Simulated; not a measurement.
# Se2SbCs, r2SCAN: a self-consistent calculation at fixed positions

Program: an electronic-structure code (development build), plane waves with its own PAW datasets. The cell is a known structure type with other elements put in, then strained and with its atoms displaced. It was generated, and needn't be a real material.

## Input

Lengths are in Å, energies in eV and positions fractional. Keys for the starting density, mixing and convergence are left out.

```yaml
crystal:
  lattice:
    - [2.093316, 3.752712, -0.0229]
    - [-2.266672, 3.8528, -0.108678]
    - [0.20836, -2.66852, 7.471095]
  atoms:
    - { symbol: Se, position: [0.22435, 0.245574, 0.719789] }
    - { symbol: Se, position: [0.758697, 0.750492, 0.274449] }
    - { symbol: Sb, position: [0.494177, 0.492085, 0.50062] }
    - { symbol: Cs, position: [0.995881, 0.001377, 0.010177] }
kpoints:
  mp_grid: { grid: [5, 5, 3], shift: [0.0, 0.0, 0.0] }
magnetization:
  spin_polarized: false
scf:
  occupations: { method: tetrahedron }
  lower_state_search: "off"
hamiltonian:
  pseudopotentials: { kind: paw }
  xc: r2scan
basis:
  ecutwfc: 500
```

## Result

- Free energy: -23143.6165 eV per cell, -5785.9041 eV per atom (its zero depends on the PAW datasets)
- Valence electrons: 56
- k-points at the start of the run: 38
- Spin: not polarised

Electrons near each atom are the smooth valence density's integral over a sphere (radii in Å: Se 1.40, Sb 1.40, Cs 1.40). The spheres may overlap, only waves up to 11 Å⁻¹ are summed, and the values aren't ionic charges.

| Atom | Electrons |
|---|---|
| Se 1 | 14.98 |
| Se 2 | 15.00 |
| Sb 3 | 12.73 |
| Cs 4 | 6.76 |

Long-wave Fourier components of the smooth valence density, as the integral over the cell of the density times exp(-iG·r), in electrons:

| h k l | d, Å | Re | Im |
|---|---|---|---|
| 0 0 1 | 7.420 | -11.2 | -0.51 |
| 1 1 -1 | 3.765 | -4.69 | -0.51 |
| 0 1 0 | 3.764 | -5.54 | -0.53 |
| 0 0 2 | 3.710 | -8.80 | -1.45 |
| 0 1 -1 | 3.700 | -9.95 | 0.92 |
| 1 0 0 | 3.666 | -3.26 | -0.12 |
| 1 1 0 | 3.558 | -10.0 | -0.64 |
| 1 0 -1 | 3.500 | -10.1 | -0.09 |
| 1 1 -2 | 3.188 | 34.6 | 1.99 |
| 1 0 1 | 3.109 | 33.7 | 1.72 |
| 0 1 1 | 3.094 | 34.1 | 0.85 |
| 0 1 -2 | 2.990 | 1.19 | -0.33 |
| 1 1 1 | 2.842 | 0.34 | -0.29 |
| 1 0 -2 | 2.826 | -0.91 | 0.10 |

This state isn't known to be the ground state.
